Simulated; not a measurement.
# NEr, PBE: a self-consistent calculation at fixed positions

Program: an electronic-structure code (development build), plane waves with its own PAW datasets. The cell is a known structure type with other elements put in, at an estimated volume. It was generated, and needn't be a real material.

## Input

Lengths are in Å, energies in eV and positions fractional. Keys for the starting density, mixing and convergence are left out.

```yaml
crystal:
  lattice:
    - [0.0, 2.51476, 2.51476]
    - [2.51476, 0.0, 2.51476]
    - [2.51476, 2.51476, 0.0]
  atoms:
    - { symbol: "N", position: [0.5, 0.5, 0.5] }
    - { symbol: Er, position: [0.0, 0.0, 0.0] }
kpoints:
  mp_grid: { grid: [6, 6, 6], shift: [0.0, 0.0, 0.0] }
magnetization:
  spin_polarized: false
scf:
  occupations: { method: cold, width: 0.0144 }
  lower_state_search: "off"
hamiltonian:
  pseudopotentials: { kind: paw }
  xc: pbe
basis:
  ecutwfc: 420
```

## Result

- Free energy: -12472.2181 eV per cell, -6236.1090 eV per atom (its zero depends on the PAW datasets)
- Energy extrapolated to zero smearing: -12472.2185 eV per cell
- Valence electrons: 27
- k-points at the start of the run: 16
- Spin: not polarised

Electrons near each atom are the smooth valence density's integral over a sphere (radii in Å: N 1.02, Er 1.40). The spheres may overlap, only waves up to 11 Å⁻¹ are summed, and the values aren't ionic charges.

| Atom | Electrons |
|---|---|
| N 1 | 4.70 |
| Er 2 | 20.00 |

Long-wave Fourier components of the smooth valence density, as its integral over the cell times exp(-iG·r), in electrons:

| h k l | d, Å | Re | Im |
|---|---|---|---|
| 0 0 1 | 2.904 | 10.8 | 0.00 |
| 0 1 0 | 2.904 | 10.8 | 0.00 |
| 1 0 0 | 2.904 | 10.8 | 0.00 |
| 1 1 1 | 2.904 | 10.8 | 0.00 |
| 0 1 1 | 2.515 | 15.7 | 0.00 |
| 1 0 1 | 2.515 | 15.7 | 0.00 |
| 1 1 0 | 2.515 | 15.7 | 0.00 |
| 0 1 -1 | 1.778 | 10.3 | 0.00 |
| 1 0 -1 | 1.778 | 10.3 | 0.00 |
| 1 1 2 | 1.778 | 10.3 | 0.00 |
| 1 2 1 | 1.778 | 10.3 | 0.00 |
| 1 -1 0 | 1.778 | 10.3 | 0.00 |
| 2 1 1 | 1.778 | 10.3 | 0.00 |
| 0 1 2 | 1.516 | 5.80 | 0.00 |

This state isn't known to be the ground state.
